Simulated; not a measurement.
# Ge2Ru2Yb, r2SCAN: a self-consistent calculation at fixed positions

Program: an electronic-structure code (development build), plane waves with its own PAW datasets. The cell is strained, with displaced atoms. It was generated, and needn't be a real material.

## Input

Lengths are in Å, energies in eV and positions fractional. Keys for the starting density, mixing and convergence are left out.

```yaml
crystal:
  lattice:
    - [0.053155, 4.122141, 0.007698]
    - [4.210711, 0.053155, -0.139753]
    - [2.294247, 2.078708, -4.958447]
  atoms:
    - { symbol: Ge, position: [0.396778, 0.40333, 0.251987] }
    - { symbol: Ge, position: [0.653001, 0.625313, 0.714396] }
    - { symbol: Ru, position: [0.695651, 0.279991, 0.531038], spin: 2.0 }
    - { symbol: Ru, position: [0.174646, 0.78687, 0.524859], spin: 2.0 }
    - { symbol: Yb, position: [0.03082, 0.990313, 0.012839], spin: 1.0 }
kpoints:
  mp_grid: { grid: [5, 5, 4], shift: [0.5, 0.0, 0.5] }
magnetization:
  spin_polarized: true
scf:
  occupations: { method: fermi_dirac }
hamiltonian:
  pseudopotentials: { kind: paw }
  xc: r2scan
basis:
  ecutwfc: 500
```

## Result

- Free energy: -34193.5054 eV per cell, -6838.7011 eV per atom (its zero depends on the PAW datasets)
- Energy extrapolated to zero smearing: -34193.4235 eV per cell
- Valence electrons: 84
- k-points at the start of the run: 50
- Spin: collinear
- Total spin moment of the cell: about 0.3 μB

Electrons near each atom are the smooth valence density's integral over a sphere (radii in Å: Ge 1.40, Ru 1.40, Yb 1.40). The spheres may overlap, only waves up to 11 Å⁻¹ are summed, and the values aren't ionic charges. The spin moments are the program's own, from other spheres that don't overlap.

| Atom | Electrons | Spin moment, μB |
|---|---|---|
| Ge 1 | 13.49 | 0.00 |
| Ge 2 | 14.48 | 0.00 |
| Ru 3 | 15.69 | 0.01 |
| Ru 4 | 15.75 | 0.01 |
| Yb 5 | 22.05 | 0.26 |

Long-wave Fourier components of the smooth valence density, as its integral over the cell times exp(-iG·r), in electrons:

| h k l | d, Å | Re | Im |
|---|---|---|---|
| 0 0 1 | 4.884 | -8.52 | 2.68 |
| 0 1 1 | 3.957 | 6.68 | -0.52 |
| 1 0 0 | 3.804 | 4.68 | -0.65 |
| 1 0 1 | 3.790 | 2.07 | -4.80 |
| 0 1 0 | 3.771 | 2.29 | 2.55 |
| 1 1 1 | 2.981 | 15.5 | -6.60 |
| 1 -1 0 | 2.905 | 19.2 | -16.4 |
| 0 1 2 | 2.661 | 30.9 | 0.59 |
| 1 1 2 | 2.595 | 25.5 | -6.68 |
| 1 0 -1 | 2.561 | 27.6 | -5.74 |
| 1 -1 -1 | 2.553 | 22.1 | 9.85 |
| 1 0 2 | 2.549 | 30.3 | -4.20 |
| 1 1 0 | 2.497 | 31.1 | 0.93 |
| 0 1 -1 | 2.495 | 26.0 | -0.36 |

This state isn't known to be the ground state.
